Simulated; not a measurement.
# Mn2N4, HSE06: a self-consistent calculation at fixed positions

Program: an electronic-structure code (development build), plane waves with its own PAW datasets. The cell is a known structure type with other elements put in, then strained and with its atoms displaced. It was generated, and needn't be a real material.

## Input

Lengths are in Å, energies in eV and positions fractional. Keys for the starting density, mixing and convergence are left out.

```yaml
crystal:
  lattice:
    - [4.553673, 0.094102, 0.038119]
    - [0.094102, 4.45302, 0.012401]
    - [0.02589, 0.008422, 3.076303]
  atoms:
    - { symbol: Mn, position: [0.977256, 0.967888, 0.043024], spin: 4.5 }
    - { symbol: Mn, position: [0.527901, 0.491618, 0.518935], spin: -4.5 }
    - { symbol: "N", position: [0.34191, 0.3027, 0.034206], spin: 0.0 }
    - { symbol: "N", position: [0.197321, 0.861705, 0.423754], spin: 0.0 }
    - { symbol: "N", position: [0.652947, 0.687467, 0.04916], spin: 0.0 }
    - { symbol: "N", position: [0.815182, 0.222957, 0.567131], spin: 0.0 }
kpoints:
  mp_grid: { grid: [4, 4, 6], shift: [0, 0, 0] }
magnetization:
  spin_polarized: true
scf:
  occupations: { method: fermi_dirac }
hamiltonian:
  pseudopotentials: { kind: paw }
  xc: hse06
basis:
  ecutwfc: 420
```

## Result

- Free energy: -9324.2274 eV per cell, -1554.0379 eV per atom (its zero depends on the PAW datasets)
- Energy extrapolated to zero smearing: -9324.2185 eV per cell
- Valence electrons: 50
- k-points at the start of the run: 52
- Spin: collinear
- Total spin moment of the cell: about -2.0 μB

Electrons near each atom are the smooth valence density's integral over a sphere (radii in Å: Mn 1.40, N 1.02). The spheres may overlap, only waves up to 11 Å⁻¹ are summed, and the values aren't ionic charges. The spin moments are the program's own, from other spheres that don't overlap.

| Atom | Electrons | Spin moment, μB |
|---|---|---|
| Mn 1 | 15.71 | -2.37 |
| Mn 2 | 16.05 | -2.39 |
| N 3 | 4.63 | 1.03 |
| N 4 | 4.94 | 0.62 |
| N 5 | 4.88 | 0.67 |
| N 6 | 4.83 | 0.75 |

Long-wave Fourier components of the smooth valence density, as its integral over the cell times exp(-iG·r), in electrons:

| h k l | d, Å | Re | Im |
|---|---|---|---|
| 1 0 0 | 4.550 | -1.61 | 3.75 |
| 0 1 0 | 4.450 | 0.22 | 0.80 |
| 1 1 0 | 3.250 | 23.4 | -0.04 |
| 1 -1 0 | 3.117 | 22.8 | -4.20 |
| 0 0 1 | 3.076 | 0.14 | -3.52 |
| 1 0 1 | 2.568 | 10.9 | -3.11 |
| 0 1 1 | 2.536 | 16.7 | -0.77 |
| 1 0 -1 | 2.529 | 14.6 | 2.28 |
| 0 1 -1 | 2.524 | 10.6 | 6.36 |
| 2 0 0 | 2.275 | 10.4 | -0.36 |
| 1 1 1 | 2.252 | -7.00 | 4.38 |
| 0 2 0 | 2.225 | 9.42 | 5.53 |
| 1 1 -1 | 2.217 | -7.87 | 5.35 |
| 1 -1 1 | 2.198 | 5.84 | -0.72 |

This state isn't known to be the ground state.
